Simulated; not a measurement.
# Sr2Zn4, r2SCAN: a self-consistent calculation at fixed positions

Program: an electronic-structure code (development build), plane waves with its own PAW datasets. The cell matches entry 2310343 of the Crystallography Open Database, at 0.997 times its volume per atom.

## Input

Lengths are in Å, energies in eV and positions fractional. Keys for the starting density, mixing and convergence are left out.

```yaml
crystal:
  lattice:
    - [-2.387436, 3.894134, 3.906623]
    - [4.774873, 0.0, 0.0]
    - [2.387436, 3.894134, -3.906623]
  atoms:
    - { symbol: Sr, position: [0.302, 0.052, 0.198] }
    - { symbol: Sr, position: [0.698, 0.948, 0.802] }
    - { symbol: Zn, position: [0.274, 0.335, 0.604] }
    - { symbol: Zn, position: [0.896, 0.335, 0.226] }
    - { symbol: Zn, position: [0.726, 0.665, 0.396] }
    - { symbol: Zn, position: [0.104, 0.665, 0.774] }
kpoints:
  mp_grid: { grid: [3, 5, 3], shift: [0.0, 0.0, 0.0] }
magnetization:
  spin_polarized: false
scf:
  occupations: { method: gaussian, width: 0.0526 }
  lower_state_search: "off"
hamiltonian:
  pseudopotentials: { kind: paw }
  xc: r2scan
basis:
  ecutwfc: 500
```

## Result

- Free energy: -20414.4452 eV per cell, -3402.4075 eV per atom (its zero depends on the PAW datasets)
- Energy extrapolated to zero smearing: -20414.4436 eV per cell
- Valence electrons: 68
- k-points at the start of the run: 16
- Spin: not polarised

Electrons near each atom are the smooth valence density's integral over a sphere (radii in Å: Sr 1.40, Zn 1.40). The spheres may overlap, only waves up to 11 Å⁻¹ are summed, and the values aren't ionic charges.

| Atom | Electrons |
|---|---|
| Sr 1 | 8.00 |
| Sr 2 | 8.00 |
| Zn 3 | 11.15 |
| Zn 4 | 11.15 |
| Zn 5 | 11.15 |
| Zn 6 | 11.15 |

Long-wave Fourier components of the smooth valence density, as its integral over the cell times exp(-iG·r), in electrons:

| h k l | d, Å | Re | Im |
|---|---|---|---|
| 0 0 1 | 5.516 | -8.94 | 0.00 |
| 1 0 0 | 5.516 | 8.94 | 0.00 |
| 0 1 0 | 4.074 | -8.18 | 0.00 |
| 1 -1 -1 | 4.074 | -8.17 | 0.00 |
| 1 0 -1 | 3.907 | -8.98 | 0.00 |
| 1 0 1 | 3.894 | 15.8 | 0.00 |
| 0 1 -1 | 2.819 | 15.8 | 0.00 |
| 1 1 0 | 2.819 | -15.8 | 0.00 |
| 1 -1 -2 | 2.819 | 15.8 | 0.00 |
| 2 -1 -1 | 2.819 | -15.8 | 0.00 |
| 0 1 2 | 2.815 | -20.0 | 0.00 |
| 1 1 1 | 2.815 | -20.0 | 0.00 |
| 1 -1 1 | 2.815 | -20.0 | 0.00 |
| 2 -1 0 | 2.815 | -20.0 | 0.00 |

This state isn't known to be the ground state.
